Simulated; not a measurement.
# Pb3Re, PBE: a self-consistent calculation at fixed positions

Program: an electronic-structure code (development build), plane waves with its own PAW datasets. The cell is a crystal's, with a point defect. It was generated, and needn't be a real material.

## Input

Lengths are in Å, energies in eV and positions fractional. Keys for the starting density, mixing and convergence are left out.

```yaml
crystal:
  lattice:
    - [4.603998, 0.062265, -0.031124]
    - [0.062265, 4.521575, -0.011564]
    - [-0.031124, -0.011564, 4.514358]
  atoms:
    - { symbol: Pb, position: [0.020182, 0.02717, 0.972378] }
    - { symbol: Pb, position: [0.004285, 0.488029, 0.398201] }
    - { symbol: Re, position: [0.476003, 0.037064, 0.495611] }
    - { symbol: Pb, position: [0.496677, 0.496176, 0.015501] }
kpoints:
  mp_grid: { grid: [4, 4, 4], shift: [0.0, 0.0, 0.5] }
magnetization:
  spin_polarized: false
scf:
  occupations: { method: fermi_dirac }
  lower_state_search: "off"
hamiltonian:
  pseudopotentials: { kind: paw }
  xc: pbe
basis:
  ecutwfc: 420
```

## Result

- Free energy: -46581.8515 eV per cell, -11645.4629 eV per atom (its zero depends on the PAW datasets)
- Energy extrapolated to zero smearing: -46581.7737 eV per cell
- Valence electrons: 57
- k-points at the start of the run: 32
- Spin: not polarised

Electrons near each atom are the smooth valence density's integral over a sphere (radii in Å: Pb 1.40, Re 1.40). The spheres may overlap, only waves up to 11 Å⁻¹ are summed, and the values aren't ionic charges.

| Atom | Electrons |
|---|---|
| Pb 1 | 12.14 |
| Pb 2 | 12.19 |
| Re 3 | 13.33 |
| Pb 4 | 12.16 |

Long-wave Fourier components of the smooth valence density, as its integral over the cell times exp(-iG·r), in electrons:

| h k l | d, Å | Re | Im |
|---|---|---|---|
| 1 0 0 | 4.602 | -1.05 | -3.56 |
| 0 1 0 | 4.520 | 0.65 | -5.42 |
| 0 0 1 | 4.514 | 0.74 | -5.67 |
| 1 1 0 | 3.270 | -1.13 | -1.67 |
| 1 0 -1 | 3.245 | 2.14 | 2.79 |
| 0 1 -1 | 3.202 | -2.11 | -5.62 |
| 1 0 1 | 3.201 | 2.10 | -2.01 |
| 0 1 1 | 3.186 | -2.50 | 7.63 |
| 1 -1 0 | 3.182 | -0.09 | -2.22 |
| 1 1 -1 | 2.665 | 24.8 | -6.49 |
| 1 1 1 | 2.632 | 24.7 | 2.58 |
| 1 -1 -1 | 2.608 | 23.8 | -2.05 |
| 1 -1 1 | 2.594 | 24.1 | 6.80 |
| 2 0 0 | 2.301 | 21.4 | 0.38 |

This state isn't known to be the ground state.
